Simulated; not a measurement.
# Se8Cm4, PBE: a self-consistent calculation at fixed positions

Program: an electronic-structure code (development build), plane waves with its own PAW datasets. The cell matches entry 9008340 of the Crystallography Open Database, at 1.038 times its volume per atom.

## Input

Lengths are in Å, energies in eV and positions fractional. Keys for the starting density, mixing and convergence are left out.

```yaml
crystal:
  lattice:
    - [4.1468523, 0.0, 0.0]
    - [0.0, 8.29370459, 0.0]
    - [0.0, 0.0, 8.47290207]
  atoms:
    - { symbol: Se, position: [0.0, 0.0, 0.0] }
    - { symbol: Se, position: [0.0, 0.5, 0.0] }
    - { symbol: Se, position: [0.5, 0.25, 0.0] }
    - { symbol: Se, position: [0.5, 0.75, 0.0] }
    - { symbol: Se, position: [0.5, 0.0, 0.63] }
    - { symbol: Se, position: [0.5, 0.5, 0.63] }
    - { symbol: Se, position: [0.0, 0.25, 0.37] }
    - { symbol: Se, position: [0.0, 0.75, 0.37] }
    - { symbol: Cm, position: [0.5, 0.0, 0.27], spin: 7.0 }
    - { symbol: Cm, position: [0.5, 0.5, 0.27], spin: 7.0 }
    - { symbol: Cm, position: [0.0, 0.25, 0.73], spin: 7.0 }
    - { symbol: Cm, position: [0.0, 0.75, 0.73], spin: 7.0 }
kpoints:
  mp_grid: { grid: [4, 2, 2], shift: [0.5, 0.5, 0.0] }
magnetization:
  spin_polarized: true
scf:
  occupations: { method: gaussian, width: 0.1274 }
hamiltonian:
  pseudopotentials: { kind: paw }
  xc: pbe
basis:
  ecutwfc: 420
```

## Result

- Free energy: -108547.4952 eV per cell, -9045.6246 eV per atom (its zero depends on the PAW datasets)
- Energy extrapolated to zero smearing: -108547.4903 eV per cell
- Valence electrons: 200
- k-points at the start of the run: 4
- Spin: collinear
- Total spin moment of the cell: about 27.1 μB

Electrons near each atom are the smooth valence density's integral over a sphere (radii in Å: Se 1.40, Cm 1.40). The spheres may overlap, only waves up to 11 Å⁻¹ are summed, and the values aren't ionic charges. The spin moments are the program's own, from other spheres that don't overlap.

| Atom | Electrons | Spin moment, μB |
|---|---|---|
| Se 1 | 14.94 | -0.14 |
| Se 2 | 14.94 | -0.14 |
| Se 3 | 14.94 | -0.14 |
| Se 4 | 14.94 | -0.14 |
| Se 5 | 15.07 | -0.02 |
| Se 6 | 15.07 | -0.02 |
| Se 7 | 15.07 | -0.02 |
| Se 8 | 15.07 | -0.02 |
| Cm 9 | 15.33 | 6.70 |
| Cm 10 | 15.33 | 6.70 |
| Cm 11 | 15.33 | 6.70 |
| Cm 12 | 15.33 | 6.70 |

Long-wave Fourier components of the smooth valence density, as its integral over the cell times exp(-iG·r), in electrons:

| h k l | d, Å | Re | Im |
|---|---|---|---|
| 0 0 1 | 8.473 | 10.7 | 0.00 |
| 0 0 2 | 4.237 | -0.26 | 0.00 |
| 1 0 1 | 3.725 | 0.00 | 9.69 |
| 1 0 -1 | 3.725 | 0.00 | -9.69 |
| 0 2 1 | 3.725 | 0.00 | -9.69 |
| 0 2 -1 | 3.725 | 0.00 | 9.69 |
| 1 0 2 | 2.963 | 0.00 | 33.9 |
| 1 0 -2 | 2.963 | 0.00 | -33.9 |
| 0 2 2 | 2.963 | 0.00 | -33.9 |
| 0 2 -2 | 2.963 | 0.00 | 33.9 |
| 1 2 0 | 2.932 | -37.5 | 0.00 |
| 1 -2 0 | 2.932 | -37.5 | 0.00 |
| 0 0 3 | 2.824 | 86.7 | 0.00 |
| 1 2 1 | 2.771 | 73.9 | 0.00 |

This state isn't known to be the ground state. An open f shell has many self-consistent states, and a run often ends in a higher one.
